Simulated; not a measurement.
# Lu4Br3FO4, PBE: a self-consistent calculation at fixed positions

Program: an electronic-structure code (development build), plane waves with its own PAW datasets. The cell is a crystal's, with a point defect. It was generated, and needn't be a real material.

## Input

Lengths are in Å, energies in eV and positions fractional. Keys for the starting density, mixing and convergence are left out.

```yaml
crystal:
  lattice:
    - [7.251588, -0.020332, -0.027531]
    - [-0.010166, 3.700915, 0.03272]
    - [-0.030547, 0.07261, 8.268839]
  atoms:
    - { symbol: Lu, position: [0.372022, 0.76874, 0.377287] }
    - { symbol: Lu, position: [0.905931, 0.731696, 0.350666] }
    - { symbol: Lu, position: [0.125464, 0.232764, 0.633543] }
    - { symbol: Lu, position: [0.599332, 0.229511, 0.654847] }
    - { symbol: Br, position: [0.130729, 0.220544, 0.153409] }
    - { symbol: Br, position: [0.615505, 0.263205, 0.190243] }
    - { symbol: Br, position: [0.377749, 0.723422, 0.853629] }
    - { symbol: F, position: [0.883599, 0.745756, 0.833976] }
    - { symbol: O, position: [0.341861, 0.239584, 0.490053] }
    - { symbol: O, position: [0.881935, 0.24251, 0.51945] }
    - { symbol: O, position: [0.140703, 0.707138, 0.5122] }
    - { symbol: O, position: [0.603266, 0.766801, 0.509642] }
kpoints:
  mp_grid: { grid: [3, 5, 2], shift: [0.5, 0.5, 0.0] }
magnetization:
  spin_polarized: false
scf:
  occupations: { method: fermi_dirac }
  lower_state_search: "off"
hamiltonian:
  pseudopotentials: { kind: paw }
  xc: pbe
basis:
  ecutwfc: 420
```

## Result

- Free energy: -70377.1138 eV per cell, -5864.7595 eV per atom (its zero depends on the PAW datasets)
- Energy extrapolated to zero smearing: -70377.1138 eV per cell
- Valence electrons: 152
- k-points at the start of the run: 16
- Spin: not polarised

Electrons near each atom are the smooth valence density's integral over a sphere (radii in Å: Lu 1.40, Br 1.40, F 0.96, O 0.95). The spheres may overlap, only waves up to 11 Å⁻¹ are summed, and the values aren't ionic charges.

| Atom | Electrons |
|---|---|
| Lu 1 | 23.60 |
| Lu 2 | 22.87 |
| Lu 3 | 23.57 |
| Lu 4 | 22.91 |
| Br 5 | 6.12 |
| Br 6 | 6.15 |
| Br 7 | 6.13 |
| F 8 | 6.61 |
| O 9 | 5.93 |
| O 10 | 5.77 |
| O 11 | 5.92 |
| O 12 | 5.80 |

Long-wave Fourier components of the smooth valence density, as its integral over the cell times exp(-iG·r), in electrons:

| h k l | d, Å | Re | Im |
|---|---|---|---|
| 0 0 1 | 8.268 | -69.6 | 2.68 |
| 1 0 0 | 7.251 | 1.20 | -8.56 |
| 1 0 -1 | 5.472 | 2.09 | 12.7 |
| 1 0 1 | 5.432 | -1.06 | 3.80 |
| 0 0 2 | 4.134 | -2.82 | 1.15 |
| 0 1 0 | 3.700 | 3.93 | 2.05 |
| 2 0 0 | 3.626 | 12.1 | 1.67 |
| 1 0 -2 | 3.603 | -0.88 | -12.3 |
| 1 0 2 | 3.580 | -1.33 | -7.51 |
| 0 1 1 | 3.400 | 38.6 | 3.27 |
| 0 1 -1 | 3.356 | -44.2 | -2.05 |
| 2 0 -1 | 3.329 | -45.6 | 0.61 |
| 2 0 1 | 3.311 | 35.2 | 1.19 |
| 1 -1 0 | 3.303 | -2.78 | -6.56 |

This state isn't known to be the ground state.
